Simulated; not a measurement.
# InPd2Er, PBE +U: a self-consistent calculation at fixed positions

Program: an electronic-structure code (development build), plane waves with its own PAW datasets. The cell is strained, with displaced atoms. It was generated, and needn't be a real material.

## Input

Lengths are in Å, energies in eV and positions fractional. Keys for the starting density, mixing and convergence are left out.

```yaml
crystal:
  lattice:
    - [0.03636, 3.334297, 3.201471]
    - [3.360381, 0.02441, 3.213421]
    - [3.390574, 3.376439, -0.005782]
  atoms:
    - { symbol: In, position: [0.948533, 0.986142, 0.027798] }
    - { symbol: Pd, position: [0.190401, 0.226945, 0.35947] }
    - { symbol: Pd, position: [0.724911, 0.730359, 0.790316] }
    - { symbol: Er, position: [0.501112, 0.428906, 0.580978] }
kpoints:
  mp_grid: { grid: [5, 5, 5], shift: [0.5, 0.0, 0.0] }
magnetization:
  spin_polarized: true
scf:
  occupations: { method: gaussian, width: 0.0447 }
hamiltonian:
  pseudopotentials: { kind: paw }
  xc: pbe
  hubbard:
    projectors: all-electron-ortho-atomic
    sites: [{ species: Er, l: f, u_eff: 7.38 }]
basis:
  ecutwfc: 420
```

## Result

- Free energy: -31632.4651 eV per cell, -7908.1163 eV per atom (its zero depends on the PAW datasets)
- Energy extrapolated to zero smearing: -31632.4641 eV per cell
- Valence electrons: 71
- k-points at the start of the run: 63
- Spin: collinear
- Total spin moment of the cell: about 3.1 μB

Electrons near each atom are the smooth valence density's integral over a sphere (radii in Å: In 1.40, Pd 1.40, Er 1.40). The spheres may overlap, only waves up to 11 Å⁻¹ are summed, and the values aren't ionic charges. The spin moments are the program's own, from other spheres that don't overlap.

| Atom | Electrons | Spin moment, μB |
|---|---|---|
| In 1 | 11.69 | 0.00 |
| Pd 2 | 17.46 | 0.00 |
| Pd 3 | 17.43 | 0.00 |
| Er 4 | 20.05 | 3.02 |

Eigenvalues of the Hubbard occupation matrices (spin up; spin down):

- Er 4 4f: 1.00 1.00 1.00 1.00 1.00 1.00 1.00; 0.01 0.01 0.01 1.00 1.00 1.00 1.00

Long-wave Fourier components of the smooth valence density, as its integral over the cell times exp(-iG·r), in electrons:

| h k l | d, Å | Re | Im |
|---|---|---|---|
| 0 0 1 | 3.841 | -10.8 | 9.16 |
| 1 1 1 | 3.832 | -4.94 | 3.07 |
| 0 1 0 | 3.797 | -5.51 | -6.27 |
| 1 0 0 | 3.778 | -5.00 | 3.76 |
| 0 1 1 | 3.357 | 0.24 | 6.54 |
| 1 0 1 | 3.343 | -3.08 | -1.24 |
| 1 1 0 | 3.210 | -1.56 | 0.06 |
| 1 1 2 | 2.393 | 31.3 | -15.4 |
| 1 -1 0 | 2.345 | 34.3 | -1.40 |
| 1 2 1 | 2.322 | 34.3 | 7.28 |
| 0 1 -1 | 2.322 | 26.8 | 21.1 |
| 1 0 -1 | 2.318 | 28.0 | 19.9 |
| 2 1 1 | 2.309 | 34.0 | 5.64 |
| 1 2 2 | 2.026 | -9.53 | 3.84 |

This state isn't known to be the ground state. An open f shell has many self-consistent states, and a run often ends in a higher one.
